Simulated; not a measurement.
# Ag4Ca4, r2SCAN: a self-consistent calculation at fixed positions

Program: an electronic-structure code (development build), plane waves with its own PAW datasets. The cell is a known structure type with other elements put in, at an estimated volume. It was generated, and needn't be a real material.

## Input

Lengths are in Å, energies in eV and positions fractional. Keys for the starting density, mixing and convergence are left out.

```yaml
crystal:
  lattice:
    - [6.909149, 0.0, 0.0]
    - [0.0, 6.768742, 0.0]
    - [0.0, 0.0, 3.694888]
  atoms:
    - { symbol: Ag, position: [0.184, 0.01, 0.25] }
    - { symbol: Ag, position: [0.816, 0.99, 0.75] }
    - { symbol: Ag, position: [0.684, 0.49, 0.75] }
    - { symbol: Ag, position: [0.316, 0.51, 0.25] }
    - { symbol: Ca, position: [0.59, 0.195, 0.25] }
    - { symbol: Ca, position: [0.41, 0.805, 0.75] }
    - { symbol: Ca, position: [0.09, 0.305, 0.75] }
    - { symbol: Ca, position: [0.91, 0.695, 0.25] }
kpoints:
  mp_grid: { grid: [3, 3, 5], shift: [0.0, 0.0, 0.0] }
magnetization:
  spin_polarized: false
scf:
  occupations: { method: tetrahedron }
  lower_state_search: "off"
hamiltonian:
  pseudopotentials: { kind: paw }
  xc: r2scan
basis:
  ecutwfc: 500
```

## Result

- Free energy: -37701.8559 eV per cell, -4712.7320 eV per atom (its zero depends on the PAW datasets)
- Valence electrons: 116
- k-points at the start of the run: 12
- Spin: not polarised

Electrons near each atom are the smooth valence density's integral over a sphere (radii in Å: Ag 1.40, Ca 1.40). The spheres may overlap, only waves up to 11 Å⁻¹ are summed, and the values aren't ionic charges.

| Atom | Electrons |
|---|---|
| Ag 1 | 18.24 |
| Ag 2 | 18.24 |
| Ag 3 | 18.24 |
| Ag 4 | 18.24 |
| Ca 5 | 8.62 |
| Ca 6 | 8.62 |
| Ca 7 | 8.62 |
| Ca 8 | 8.62 |

Long-wave Fourier components of the smooth valence density, as the integral over the cell of the density times exp(-iG·r), in electrons:

| h k l | d, Å | Re | Im |
|---|---|---|---|
| 1 1 0 | 4.835 | 17.2 | 0.00 |
| 1 -1 0 | 4.835 | 17.2 | 0.00 |
| 2 0 0 | 3.455 | -27.1 | 0.00 |
| 0 2 0 | 3.384 | 35.5 | 0.00 |
| 1 0 1 | 3.258 | -36.2 | 0.00 |
| 1 0 -1 | 3.258 | 36.2 | 0.00 |
| 2 1 0 | 3.077 | -21.8 | 0.00 |
| 2 -1 0 | 3.077 | 21.8 | 0.00 |
| 1 2 0 | 3.039 | 1.81 | 0.00 |
| 1 -2 0 | 3.039 | -1.81 | 0.00 |
| 1 1 1 | 2.936 | 16.3 | 0.00 |
| 1 1 -1 | 2.936 | -16.3 | 0.00 |
| 1 -1 1 | 2.936 | -16.3 | 0.00 |
| 1 -1 -1 | 2.936 | 16.3 | 0.00 |

This state isn't known to be the ground state.
